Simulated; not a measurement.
# SCH2, PBE: a self-consistent calculation at fixed positions

Program: an electronic-structure code (development build), plane waves with its own PAW datasets. The system is an isolated atom, molecule or cluster in a periodic box.

## Input

Lengths are in Å, energies in eV and positions fractional. Keys for the starting density, mixing and convergence are left out.

```yaml
crystal:
  lattice:
    - [13.095707, 0.0, 0.0]
    - [0.0, 13.148625, 0.0]
    - [0.0, 0.0, 11.852063]
  atoms:
    - { symbol: S, position: [0.423292034, 0.57841155, 0.532291696] }
    - { symbol: C, position: [0.494062164, 0.492656936, 0.493129346] }
    - { symbol: H, position: [0.466744171, 0.42158845, 0.467708304] }
    - { symbol: H, position: [0.576707966, 0.505566883, 0.490670066] }
kpoints:
  mp_grid: { grid: [1, 1, 1], shift: [0.0, 0.0, 0.0] }
magnetization:
  spin_polarized: false
scf:
  occupations: { method: cold, width: 0.0319 }
  lower_state_search: "off"
hamiltonian:
  pseudopotentials: { kind: paw }
  xc: pbe
basis:
  ecutwfc: 420
```

## Result

- Free energy: -1183.5006 eV per cell, -295.8752 eV per atom (its zero depends on the PAW datasets)
- Energy extrapolated to zero smearing: -1183.5006 eV per cell
- Valence electrons: 12
- k-points at the start of the run: 1
- Spin: not polarised

Electrons near each atom are the smooth valence density's integral over a sphere (radii in Å: S 1.32, C 1.06, H 0.66). The spheres may overlap, only waves up to 11 Å⁻¹ are summed, and the values aren't ionic charges.

| Atom | Electrons |
|---|---|
| S 1 | 5.78 |
| C 2 | 4.53 |
| H 3 | 0.93 |
| H 4 | 0.87 |

Long-wave Fourier components of the smooth valence density, as its integral over the cell times exp(-iG·r), in electrons:

| h k l | d, Å | Re | Im |
|---|---|---|---|
| 0 1 0 | 13.149 | -10.8 | 2.20 |
| 1 0 0 | 13.096 | -10.8 | -2.62 |
| 0 0 1 | 11.852 | -11.3 | 0.78 |
| 1 1 0 | 9.279 | 10.8 | 0.39 |
| 1 -1 0 | 9.279 | 8.57 | 3.99 |
| 0 1 1 | 8.803 | 9.55 | -2.63 |
| 0 1 -1 | 8.803 | 10.8 | -1.41 |
| 1 0 1 | 8.787 | 10.7 | 1.81 |
| 1 0 -1 | 8.787 | 9.68 | 3.04 |
| 1 1 1 | 7.306 | -10.0 | 0.34 |
| 1 1 -1 | 7.306 | -10.3 | -1.09 |
| 1 -1 1 | 7.306 | -9.10 | -3.44 |
| 1 -1 -1 | 7.306 | -7.18 | -3.92 |
| 0 2 0 | 6.574 | 7.70 | -3.26 |

This state isn't known to be the ground state.
